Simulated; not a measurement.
# Mg4C4O12, a composed functional: a self-consistent calculation at fixed positions

Program: an electronic-structure code (development build), plane waves with its own PAW datasets. The cell is a crystal's, with a point defect. It was generated, and needn't be a real material.

## Input

Lengths are in Å, energies in eV and positions fractional. Keys for the starting density, mixing and convergence are left out.

```yaml
crystal:
  lattice:
    - [4.650404, 2.573454, -4.859694]
    - [-2.305255, 3.910022, 0.045109]
    - [2.310375, 1.362557, 4.8865]
  atoms:
    - { symbol: Mg, position: [0.995265, 0.00985, 4.0e-05] }
    - { symbol: Mg, position: [0.494041, 0.498571, 0.494241] }
    - { symbol: Mg, position: [0.993914, 0.495788, 0.503788] }
    - { symbol: Mg, position: [0.499755, 0.993917, 0.00773] }
    - { symbol: C, position: [0.249505, 0.505879, 0.003336] }
    - { symbol: C, position: [0.749339, 0.995962, 0.497612] }
    - { symbol: C, position: [0.249525, 0.996663, 0.50521] }
    - { symbol: O, position: [0.758992, 0.512045, 0.005664] }
    - { symbol: C, position: [0.390961, 0.353858, 0.140075] }
    - { symbol: O, position: [0.884648, 0.866257, 0.630414] }
    - { symbol: O, position: [0.248455, 0.772419, 0.00055] }
    - { symbol: O, position: [0.748801, 0.265812, 0.501043] }
    - { symbol: O, position: [0.112098, 0.360706, 0.854919] }
    - { symbol: O, position: [0.606132, 0.873049, 0.365371] }
    - { symbol: O, position: [0.111045, 0.135826, 0.365955] }
    - { symbol: O, position: [0.61585, 0.626944, 0.849505] }
    - { symbol: O, position: [0.254838, 0.716642, 0.495255] }
    - { symbol: O, position: [0.742734, 0.22352, 0.999837] }
    - { symbol: O, position: [0.38869, 0.130979, 0.643892] }
    - { symbol: O, position: [0.884537, 0.640189, 0.133026] }
kpoints:
  mp_grid: { grid: [3, 4, 4], shift: [0.0, 0.5, 0.5] }
magnetization:
  spin_polarized: false
scf:
  occupations: { method: fermi_dirac, width: 0.0756 }
  lower_state_search: "off"
hamiltonian:
  pseudopotentials: { kind: paw }
  xc: { exchange: r2scan, correlation: pbe }
basis:
  ecutwfc: 500
```

## Result

- Free energy: -15528.6377 eV per cell, -776.4319 eV per atom (its zero depends on the PAW datasets)
- Energy extrapolated to zero smearing: -15528.6215 eV per cell
- Valence electrons: 128
- k-points at the start of the run: 24
- Spin: not polarised

Electrons near each atom are the smooth valence density's integral over a sphere (radii in Å: Mg 1.40, C 1.06, O 0.95). The spheres may overlap, only waves up to 11 Å⁻¹ are summed, and the values aren't ionic charges.

| Atom | Electrons |
|---|---|
| Mg 1 | 9.55 |
| Mg 2 | 9.78 |
| Mg 3 | 9.58 |
| Mg 4 | 9.76 |
| C 5 | 6.07 |
| C 6 | 6.64 |
| C 7 | 6.12 |
| O 8 | 6.98 |
| C 9 | 4.17 |
| O 10 | 6.15 |
| O 11 | 6.17 |
| O 12 | 6.18 |
| O 13 | 6.06 |
| O 14 | 6.16 |
| O 15 | 6.06 |
| O 16 | 6.02 |
| O 17 | 6.09 |
| O 18 | 6.02 |
| O 19 | 6.11 |
| O 20 | 6.46 |

Long-wave Fourier components of the smooth valence density, as its integral over the cell times exp(-iG·r), in electrons:

| h k l | d, Å | Re | Im |
|---|---|---|---|
| 1 0 0 | 6.995 | 1.13 | 3.72 |
| 0 0 1 | 5.416 | -0.10 | 1.38 |
| 1 0 -1 | 4.877 | 0.46 | 3.14 |
| 0 1 0 | 4.538 | -0.20 | 0.94 |
| 1 0 1 | 3.863 | 2.31 | 2.60 |
| 1 -1 0 | 3.852 | -2.67 | -0.49 |
| 1 1 0 | 3.763 | -0.28 | -3.71 |
| 2 0 0 | 3.498 | 5.36 | -0.17 |
| 0 1 1 | 3.482 | 7.67 | -0.41 |
| 0 1 -1 | 3.474 | 4.71 | 2.73 |
| 1 -1 -1 | 3.356 | -1.79 | -4.62 |
| 2 0 -1 | 3.317 | -1.34 | -1.29 |
| 1 1 -1 | 3.289 | 0.18 | -2.86 |
| 1 -1 1 | 2.959 | -1.16 | -0.62 |

This state isn't known to be the ground state.
